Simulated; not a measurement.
# Eu4Ga4Mg4, PBE: a self-consistent calculation at fixed positions

Program: an electronic-structure code (development build), plane waves with its own PAW datasets. The cell is a crystal's, with a point defect. It was generated, and needn't be a real material.

## Input

Lengths are in Å, energies in eV and positions fractional. Keys for the starting density, mixing and convergence are left out.

```yaml
crystal:
  lattice:
    - [8.087965, -0.038431, -0.007174]
    - [-0.023062, 4.845519, 0.094181]
    - [-0.007764, 0.169862, 8.349974]
  atoms:
    - { symbol: Eu, position: [0.999093, 0.284749, 0.714521] }
    - { symbol: Eu, position: [0.477642, 0.751423, 0.188275] }
    - { symbol: Eu, position: [0.509987, 0.242432, 0.833054] }
    - { symbol: Eu, position: [0.993547, 0.72846, 0.342367] }
    - { symbol: Ga, position: [0.283973, 0.254695, 0.385259] }
    - { symbol: Ga, position: [0.229444, 0.76788, 0.88756] }
    - { symbol: Ga, position: [0.750639, 0.225979, 0.127264] }
    - { symbol: Mg, position: [0.711331, 0.751742, 0.588614] }
    - { symbol: Mg, position: [0.157757, 0.263543, 0.079849] }
    - { symbol: Mg, position: [0.349842, 0.738629, 0.55445] }
    - { symbol: Mg, position: [0.646685, 0.247509, 0.416374] }
    - { symbol: Ga, position: [0.856071, 0.745927, 0.955678] }
kpoints:
  mp_grid: { grid: [3, 4, 2], shift: [0.0, 0.5, 0.0] }
magnetization:
  spin_polarized: false
scf:
  occupations: { method: fermi_dirac }
  lower_state_search: "off"
hamiltonian:
  pseudopotentials: { kind: paw }
  xc: pbe
basis:
  ecutwfc: 420
```

## Result

- Free energy: -57869.4009 eV per cell, -4822.4501 eV per atom (its zero depends on the PAW datasets)
- Energy extrapolated to zero smearing: -57867.5802 eV per cell
- Valence electrons: 160
- k-points at the start of the run: 12
- Spin: not polarised

Electrons near each atom are the smooth valence density's integral over a sphere (radii in Å: Eu 1.40, Ga 1.40, Mg 1.40). The spheres may overlap, only waves up to 11 Å⁻¹ are summed, and the values aren't ionic charges.

| Atom | Electrons |
|---|---|
| Eu 1 | 14.65 |
| Eu 2 | 14.71 |
| Eu 3 | 14.68 |
| Eu 4 | 14.69 |
| Ga 5 | 11.94 |
| Ga 6 | 11.88 |
| Ga 7 | 11.90 |
| Mg 8 | 8.95 |
| Mg 9 | 8.87 |
| Mg 10 | 8.90 |
| Mg 11 | 9.00 |
| Ga 12 | 11.74 |

Long-wave Fourier components of the smooth valence density, as the integral over the cell of the density times exp(-iG·r), in electrons:

| h k l | d, Å | Re | Im |
|---|---|---|---|
| 0 0 1 | 8.345 | 5.40 | -5.48 |
| 1 0 0 | 8.088 | -1.54 | -1.61 |
| 1 0 -1 | 5.812 | 0.89 | -1.95 |
| 1 0 1 | 5.803 | 3.79 | 7.60 |
| 0 1 0 | 4.842 | -2.67 | 0.25 |
| 0 1 1 | 4.263 | 8.08 | -2.10 |
| 0 0 2 | 4.173 | -0.76 | 11.8 |
| 1 -1 0 | 4.172 | -7.75 | -2.46 |
| 1 1 0 | 4.137 | -2.38 | 5.80 |
| 0 1 -1 | 4.118 | -0.53 | -0.22 |
| 2 0 0 | 4.044 | -0.46 | 3.70 |
| 1 -1 -1 | 3.785 | -5.17 | 1.15 |
| 1 1 1 | 3.757 | 9.30 | 1.08 |
| 1 0 -2 | 3.711 | -15.9 | -0.74 |

This state isn't known to be the ground state. Spin polarisation was switched off, and a magnetic state may lie much lower.
